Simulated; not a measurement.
# SnHfPd, a composed functional: a self-consistent calculation at fixed positions

Program: an electronic-structure code (development build), plane waves with its own PAW datasets. The cell is strained, with displaced atoms. It was generated, and needn't be a real material.

## Input

Lengths are in Å, energies in eV and positions fractional. Keys for the starting density, mixing and convergence are left out.

```yaml
crystal:
  lattice:
    - [-0.007424, 3.140829, 3.103326]
    - [3.162226, -0.034353, 3.130255]
    - [3.148556, 3.154088, -0.020683]
  atoms:
    - { symbol: Sn, position: [0.502198, 0.470864, 0.520733] }
    - { symbol: Hf, position: [0.980134, 0.992315, 0.070256] }
    - { symbol: Pd, position: [0.221762, 0.282668, 0.268591], spin: 1.0 }
kpoints:
  mp_grid: { grid: [3, 3, 3], shift: [0, 0, 0] }
magnetization:
  spin_polarized: true
scf:
  occupations: { method: fermi_dirac, width: 0.0968 }
hamiltonian:
  pseudopotentials: { kind: paw }
  xc:
    exchange: pbe
    correlation: pbe
    exx: { coeff: 0.471, omega: 0.233 }
basis:
  ecutwfc: 420
```

## Result

The hybrid ran on the mesh above. Its free energy and density were then corrected to a 5×5×5 mesh, by adding the change that a PBE run showed between the two meshes.

- Free energy: -28734.1571 eV per cell, -9578.0524 eV per atom (its zero depends on the PAW datasets)
- Valence electrons: 58
- k-points at the start of the run: 14
- Spin: collinear, with every site's spin moment under 0.01 μB

Electrons near each atom are the smooth valence density's integral over a sphere (radii in Å: Sn 1.40, Hf 1.40, Pd 1.40). The spheres may overlap, only waves up to 11 Å⁻¹ are summed, and the values aren't ionic charges.

| Atom | Electrons |
|---|---|
| Sn 1 | 12.49 |
| Hf 2 | 23.81 |
| Pd 3 | 17.80 |

Long-wave Fourier components of the smooth valence density, as the integral over the cell of the density times exp(-iG·r), in electrons:

| h k l | d, Å | Re | Im |
|---|---|---|---|
| 0 1 0 | 3.666 | 7.19 | -13.9 |
| 0 0 1 | 3.645 | 6.51 | -20.3 |
| 1 0 0 | 3.625 | 12.0 | -10.6 |
| 1 1 1 | 3.613 | 11.0 | 7.68 |
| 1 0 1 | 3.164 | 13.3 | -7.54 |
| 0 1 1 | 3.159 | 13.4 | -2.54 |
| 1 1 0 | 3.127 | 13.7 | 4.82 |
| 1 -1 0 | 2.243 | 27.5 | 3.09 |
| 0 1 -1 | 2.241 | 26.4 | 7.53 |
| 1 1 2 | 2.228 | 24.5 | -11.6 |
| 1 2 1 | 2.224 | 27.0 | -4.56 |
| 1 0 -1 | 2.220 | 25.5 | 10.4 |
| 2 1 1 | 2.208 | 27.6 | -1.50 |
| 1 -1 1 | 1.918 | 7.98 | -9.05 |

This state isn't known to be the ground state.
